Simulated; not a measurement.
# Al2O8Be2, PBE: a self-consistent calculation at fixed positions

Program: an electronic-structure code (development build), plane waves with its own PAW datasets. The cell is a crystal's, with a point defect. It was generated, and needn't be a real material.

## Input

Lengths are in Å, energies in eV and positions fractional. Keys for the starting density, mixing and convergence are left out.

```yaml
crystal:
  lattice:
    - [4.335286, 2.774507, 0.010648]
    - [4.36419, -2.820454, 0.012484]
    - [0.162483, 0.000541, -4.332931]
  atoms:
    - { symbol: Al, position: [0.252389, 0.278901, 0.516049] }
    - { symbol: O, position: [0.720372, 0.726641, 0.49512] }
    - { symbol: Be, position: [0.749258, 0.232569, 0.980644] }
    - { symbol: Be, position: [0.236619, 0.780941, 0.979124] }
    - { symbol: O, position: [0.400813, 0.886305, 0.703961] }
    - { symbol: O, position: [0.119465, 0.587306, 0.301241] }
    - { symbol: Al, position: [0.617311, 0.090242, 0.279808] }
    - { symbol: O, position: [0.87841, 0.410543, 0.685911] }
    - { symbol: O, position: [0.100472, 0.10487, 0.223296] }
    - { symbol: O, position: [0.922621, 0.895089, 0.761514] }
    - { symbol: O, position: [0.381181, 0.4177, 0.81636] }
    - { symbol: O, position: [0.582024, 0.618099, 0.208709] }
kpoints:
  mp_grid: { grid: [4, 4, 4], shift: [0.5, 0.0, 0.5] }
magnetization:
  spin_polarized: false
scf:
  occupations: { method: fermi_dirac }
  lower_state_search: "off"
hamiltonian:
  pseudopotentials: { kind: paw }
  xc: pbe
basis:
  ecutwfc: 420
```

## Result

- Free energy: -5781.3935 eV per cell, -481.7828 eV per atom (its zero depends on the PAW datasets)
- Energy extrapolated to zero smearing: -5781.2878 eV per cell
- Valence electrons: 58
- k-points at the start of the run: 32
- Spin: not polarised

Electrons near each atom are the smooth valence density's integral over a sphere (radii in Å: Al 1.40, O 0.95, Be 1.31). The spheres may overlap, only waves up to 11 Å⁻¹ are summed, and the values aren't ionic charges.

| Atom | Electrons |
|---|---|
| Al 1 | 4.42 |
| O 2 | 5.39 |
| Be 3 | 2.78 |
| Be 4 | 3.31 |
| O 5 | 5.56 |
| O 6 | 5.57 |
| Al 7 | 2.46 |
| O 8 | 5.53 |
| O 9 | 5.57 |
| O 10 | 5.49 |
| O 11 | 5.64 |
| O 12 | 5.45 |

Long-wave Fourier components of the smooth valence density, as its integral over the cell times exp(-iG·r), in electrons:

| h k l | d, Å | Re | Im |
|---|---|---|---|
| 0 1 0 | 4.727 | -4.67 | 7.11 |
| 1 0 0 | 4.683 | 2.07 | -0.36 |
| 1 1 0 | 4.347 | -1.30 | -5.35 |
| 0 0 1 | 4.333 | -4.86 | 3.66 |
| 0 1 1 | 3.224 | 1.89 | -1.98 |
| 1 0 1 | 3.211 | -4.40 | -6.22 |
| 0 1 -1 | 3.166 | 0.00 | -7.32 |
| 1 0 -1 | 3.150 | 0.82 | -1.70 |
| 1 1 1 | 3.124 | 4.14 | 2.99 |
| 1 1 -1 | 3.017 | 11.4 | 2.93 |
| 1 -1 0 | 2.797 | 7.18 | 1.82 |
| 1 2 0 | 2.584 | 1.70 | -6.66 |
| 2 1 0 | 2.562 | 4.79 | 0.99 |
| 0 2 0 | 2.364 | 3.95 | 2.39 |

This state isn't known to be the ground state.
